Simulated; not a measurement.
# Ni2F4, PBE +U with spin-orbit coupling: a self-consistent calculation at fixed positions

Program: an electronic-structure code (development build), plane waves with its own PAW datasets. The cell is a known structure type with other elements put in, then strained and with its atoms displaced. It was generated, and needn't be a real material.

## Input

Lengths are in Å, energies in eV and positions fractional. Keys for the starting density, mixing and convergence are left out.

```yaml
crystal:
  lattice:
    - [4.733742, 0.035575, 0.156695]
    - [0.035575, 4.633565, 0.031257]
    - [0.106036, 0.021151, 3.134623]
  atoms:
    - { symbol: Ni, position: [0.00836, 0.980827, 0.995586], spin: 2, spin_axis: [0.03381, 0.00674, 0.99941] }
    - { symbol: Ni, position: [0.50499, 0.484293, 0.505045], spin: -2, spin_axis: [0.03381, 0.00674, 0.99941] }
    - { symbol: F, position: [0.310851, 0.308474, 0.974154] }
    - { symbol: F, position: [0.171624, 0.821459, 0.480553] }
    - { symbol: F, position: [0.700947, 0.677514, 0.997474] }
    - { symbol: F, position: [0.823298, 0.200776, 0.506467] }
kpoints:
  mp_grid: { grid: [4, 4, 6], shift: [0.0, 0.5, 0.5] }
magnetization:
  noncollinear: true
  spin_orbit: true
scf:
  occupations: { method: cold, width: 0.0411 }
hamiltonian:
  pseudopotentials: { kind: paw_fr }
  xc: pbe
  hubbard:
    projectors: all-electron-ortho-atomic
    sites: [{ species: Ni, l: d, u_eff: 6.89 }]
basis:
  ecutwfc: 420
```

## Result

- Free energy: -14910.6554 eV per cell, -2485.1092 eV per atom (its zero depends on the PAW datasets)
- Energy extrapolated to zero smearing: -14910.6554 eV per cell
- Valence electrons: 64
- k-points at the start of the run: 96
- Spin: spinor wavefunctions
- Total spin moment of the cell: about (0.0, 0.0, 0.0) μB

Electrons near each atom are the smooth valence density's integral over a sphere (radii in Å: Ni 1.38, F 0.96). The spheres may overlap, only waves up to 11 Å⁻¹ are summed, and the values aren't ionic charges. The spin moments are the program's own, under a smooth weight round each atom that overlaps its neighbours', so an atom can show some of a neighbour's spin and they needn't add up to the total.

| Atom | Electrons | Spin moment (x, y, z), μB |
|---|---|---|
| Ni 1 | 17.67 | 0.06, 0.01, 1.76 |
| Ni 2 | 17.52 | -0.06, -0.01, -1.76 |
| F 3 | 6.76 | 0.00, 0.00, -0.12 |
| F 4 | 6.78 | 0.01, 0.00, 0.18 |
| F 5 | 6.74 | 0.00, 0.00, -0.07 |
| F 6 | 6.75 | 0.00, 0.00, 0.05 |

Eigenvalues of the Hubbard occupation matrices (spin and orbital together):

- Ni 1 3d: 0.09 0.10 1.00 1.00 1.00 1.00 1.00 1.00 1.00 1.00
- Ni 2 3d: 0.07 0.10 1.00 1.00 1.00 1.00 1.00 1.00 1.00 1.00

Long-wave Fourier components of the smooth valence density, as its integral over the cell times exp(-iG·r), in electrons:

| h k l | d, Å | Re | Im |
|---|---|---|---|
| 1 0 0 | 4.725 | 1.54 | -0.05 |
| 0 1 0 | 4.633 | -0.42 | -0.24 |
| 1 1 0 | 3.332 | 30.9 | 1.21 |
| 1 -1 0 | 3.284 | 31.3 | -5.76 |
| 0 0 1 | 3.129 | -0.02 | 1.35 |
| 1 0 1 | 2.693 | 17.2 | -1.58 |
| 0 1 1 | 2.609 | 18.6 | 2.32 |
| 0 1 -1 | 2.578 | 15.6 | 3.47 |
| 1 0 -1 | 2.532 | 16.7 | -0.38 |
| 2 0 0 | 2.363 | 10.9 | -1.63 |
| 1 1 1 | 2.348 | -16.4 | 0.13 |
| 0 2 0 | 2.316 | 9.94 | 5.47 |
| 1 -1 1 | 2.309 | 14.5 | 0.97 |
| 1 -1 -1 | 2.224 | 14.9 | -2.36 |

This state isn't known to be the ground state.
